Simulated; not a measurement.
# P8Mo2Na4, PBE: a self-consistent calculation at fixed positions

Program: an electronic-structure code (development build), plane waves with its own PAW datasets. The cell is a known structure type with other elements put in, at an estimated volume. It was generated, and needn't be a real material.

## Input

Lengths are in Å, energies in eV and positions fractional. Keys for the starting density, mixing and convergence are left out.

```yaml
crystal:
  lattice:
    - [0.0, 5.186756, 5.186756]
    - [5.186756, 0.0, 5.186756]
    - [5.186756, 5.186756, 0.0]
  atoms:
    - { symbol: P, position: [0.26271, 0.26271, 0.26271] }
    - { symbol: P, position: [0.28813, 0.73729, 0.73729] }
    - { symbol: P, position: [0.26271, 0.26271, 0.71187] }
    - { symbol: P, position: [0.73729, 0.28813, 0.73729] }
    - { symbol: P, position: [0.71187, 0.26271, 0.26271] }
    - { symbol: P, position: [0.73729, 0.73729, 0.73729] }
    - { symbol: P, position: [0.26271, 0.71187, 0.26271] }
    - { symbol: P, position: [0.73729, 0.73729, 0.28813] }
    - { symbol: Mo, position: [0.375, 0.375, 0.375] }
    - { symbol: Mo, position: [0.625, 0.625, 0.625] }
    - { symbol: Na, position: [0.0, 0.0, 0.0] }
    - { symbol: Na, position: [0.5, 0.0, 0.0] }
    - { symbol: Na, position: [0.0, 0.0, 0.5] }
    - { symbol: Na, position: [0.0, 0.5, 0.0] }
kpoints:
  mp_grid: { grid: [3, 3, 3], shift: [0.0, 0.0, 0.0] }
magnetization:
  spin_polarized: false
scf:
  occupations: { method: fermi_dirac }
  lower_state_search: "off"
hamiltonian:
  pseudopotentials: { kind: paw }
  xc: pbe
basis:
  ecutwfc: 420
```

## Result

- Free energy: -21890.8391 eV per cell, -1563.6314 eV per atom (its zero depends on the PAW datasets)
- Energy extrapolated to zero smearing: -21890.6471 eV per cell
- Valence electrons: 104
- k-points at the start of the run: 4
- Spin: not polarised

Electrons near each atom are the smooth valence density's integral over a sphere (radii in Å: P 1.39, Mo 1.40, Na 1.40). The spheres may overlap, only waves up to 11 Å⁻¹ are summed, and the values aren't ionic charges.

| Atom | Electrons |
|---|---|
| P 1 | 4.86 |
| P 2 | 4.86 |
| P 3 | 4.86 |
| P 4 | 4.86 |
| P 5 | 4.86 |
| P 6 | 4.86 |
| P 7 | 4.86 |
| P 8 | 4.86 |
| Mo 9 | 14.27 |
| Mo 10 | 14.27 |
| Na 11 | 8.50 |
| Na 12 | 8.50 |
| Na 13 | 8.50 |
| Na 14 | 8.50 |

Long-wave Fourier components of the smooth valence density, as its integral over the cell times exp(-iG·r), in electrons:

| h k l | d, Å | Re | Im |
|---|---|---|---|
| 0 0 1 | 5.989 | -4.35 | 0.00 |
| 0 1 0 | 5.989 | -4.35 | 0.00 |
| 1 0 0 | 5.989 | -4.35 | 0.00 |
| 1 1 1 | 5.989 | 4.35 | 0.00 |
| 0 1 -1 | 3.668 | 19.3 | 0.00 |
| 1 0 -1 | 3.668 | 19.3 | 0.00 |
| 1 1 2 | 3.668 | -19.3 | 0.00 |
| 1 -1 0 | 3.668 | 19.3 | 0.00 |
| 1 2 1 | 3.668 | -19.3 | 0.00 |
| 2 1 1 | 3.668 | -19.3 | 0.00 |
| 0 1 2 | 3.128 | 25.7 | 0.00 |
| 0 2 1 | 3.128 | 25.7 | 0.00 |
| 1 0 2 | 3.128 | 25.7 | 0.00 |
| 1 1 -1 | 3.128 | -25.7 | 0.00 |

This state isn't known to be the ground state.
